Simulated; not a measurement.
# SbTh, r2SCAN: a self-consistent calculation at fixed positions

Program: an electronic-structure code (development build), plane waves with its own PAW datasets. The cell is a crystal's, with a point defect. It was generated, and needn't be a real material.

## Input

Lengths are in Å, energies in eV and positions fractional. Keys for the starting density, mixing and convergence are left out.

```yaml
crystal:
  lattice:
    - [-0.001827, 3.191695, 3.309379]
    - [3.250953, 0.028065, 3.279488]
    - [3.234328, 3.145179, 0.04469]
  atoms:
    - { symbol: Sb, position: [0.980379, 0.04109, 0.01387] }
    - { symbol: Th, position: [0.556772, 0.51019, 0.502884] }
kpoints:
  mp_grid: { grid: [5, 5, 5], shift: [0.0, 0.0, 0.0] }
magnetization:
  spin_polarized: false
scf:
  occupations: { method: fermi_dirac }
  lower_state_search: "off"
hamiltonian:
  pseudopotentials: { kind: paw }
  xc: r2scan
basis:
  ecutwfc: 500
```

## Result

- Free energy: -19745.5852 eV per cell, -9872.7926 eV per atom (its zero depends on the PAW datasets)
- Energy extrapolated to zero smearing: -19745.5626 eV per cell
- Valence electrons: 27
- k-points at the start of the run: 63
- Spin: not polarised

Electrons near each atom are the smooth valence density's integral over a sphere (radii in Å: Sb 1.40, Th 1.40). The spheres may overlap, only waves up to 11 Å⁻¹ are summed, and the values aren't ionic charges.

| Atom | Electrons |
|---|---|
| Sb 1 | 13.36 |
| Th 2 | 8.46 |

Long-wave Fourier components of the smooth valence density, as its integral over the cell times exp(-iG·r), in electrons:

| h k l | d, Å | Re | Im |
|---|---|---|---|
| 1 0 0 | 3.751 | 5.33 | 3.25 |
| 1 1 1 | 3.748 | 5.34 | 0.02 |
| 0 1 0 | 3.704 | 4.74 | -2.35 |
| 0 0 1 | 3.679 | 5.05 | -0.81 |
| 1 1 0 | 3.271 | 13.5 | -3.10 |
| 0 1 1 | 3.244 | 13.3 | -3.56 |
| 1 0 1 | 3.154 | 13.0 | -1.17 |
| 1 2 1 | 2.309 | 7.78 | -4.10 |
| 1 0 -1 | 2.298 | 8.49 | 0.81 |
| 2 1 1 | 2.297 | 8.12 | -2.00 |
| 1 -1 0 | 2.268 | 7.97 | 2.00 |
| 1 1 2 | 2.255 | 7.94 | -2.80 |
| 0 1 -1 | 2.245 | 8.27 | -1.22 |
| 2 2 1 | 1.979 | 4.66 | -1.21 |

This state isn't known to be the ground state.
